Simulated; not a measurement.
# C2Au2Re2, r2SCAN: a self-consistent calculation at fixed positions

Program: an electronic-structure code (development build), plane waves with its own PAW datasets. The cell is a known structure type with other elements put in, then strained and with its atoms displaced. It was generated, and needn't be a real material.

## Input

Lengths are in Å, energies in eV and positions fractional. Keys for the starting density, mixing and convergence are left out.

```yaml
crystal:
  lattice:
    - [1.917206, 3.379097, 0.008513]
    - [-1.912652, 3.376468, -0.012051]
    - [0.036589, -0.003635, 6.925798]
  atoms:
    - { symbol: C, position: [0.223396, 0.330183, 0.216307] }
    - { symbol: C, position: [0.601761, 0.716762, 0.778142] }
    - { symbol: Au, position: [0.383668, 0.299033, 0.77871] }
    - { symbol: Au, position: [0.706846, 0.67562, 0.272524] }
    - { symbol: Re, position: [0.043303, 0.960731, 0.007194] }
    - { symbol: Re, position: [0.058267, 0.013123, 0.501601] }
kpoints:
  mp_grid: { grid: [5, 5, 3], shift: [0.5, 0.5, 0.5] }
magnetization:
  spin_polarized: false
scf:
  occupations: { method: fermi_dirac, width: 0.0341 }
  lower_state_search: "off"
hamiltonian:
  pseudopotentials: { kind: paw }
  xc: r2scan
basis:
  ecutwfc: 500
```

## Result

- Free energy: -48577.6598 eV per cell, -8096.2766 eV per atom (its zero depends on the PAW datasets)
- Energy extrapolated to zero smearing: -48577.6460 eV per cell
- Valence electrons: 76
- k-points at the start of the run: 38
- Spin: not polarised

Electrons near each atom are the smooth valence density's integral over a sphere (radii in Å: C 1.06, Au 1.40, Re 1.40). The spheres may overlap, only waves up to 11 Å⁻¹ are summed, and the values aren't ionic charges.

| Atom | Electrons |
|---|---|
| C 1 | 3.84 |
| C 2 | 3.58 |
| Au 3 | 18.29 |
| Au 4 | 18.48 |
| Re 5 | 13.39 |
| Re 6 | 13.26 |

Long-wave Fourier components of the smooth valence density, as its integral over the cell times exp(-iG·r), in electrons:

| h k l | d, Å | Re | Im |
|---|---|---|---|
| 0 0 1 | 6.926 | 2.01 | -0.55 |
| 0 0 2 | 3.463 | -10.7 | 7.06 |
| 1 1 0 | 3.378 | -0.81 | -2.65 |
| 1 0 0 | 3.333 | 2.70 | -2.96 |
| 0 1 0 | 3.330 | 6.44 | 0.94 |
| 1 1 -1 | 3.037 | 16.1 | 1.55 |
| 1 1 1 | 3.035 | -15.0 | 10.9 |
| 1 0 1 | 3.014 | 14.1 | -10.5 |
| 0 1 -1 | 3.012 | -17.6 | -2.88 |
| 1 0 -1 | 2.994 | -16.2 | 5.32 |
| 0 1 1 | 2.989 | 16.7 | 1.23 |
| 1 1 -2 | 2.419 | 24.6 | -0.52 |
| 1 1 2 | 2.417 | 23.4 | -7.38 |
| 1 0 2 | 2.412 | 19.9 | -10.6 |

This state isn't known to be the ground state.
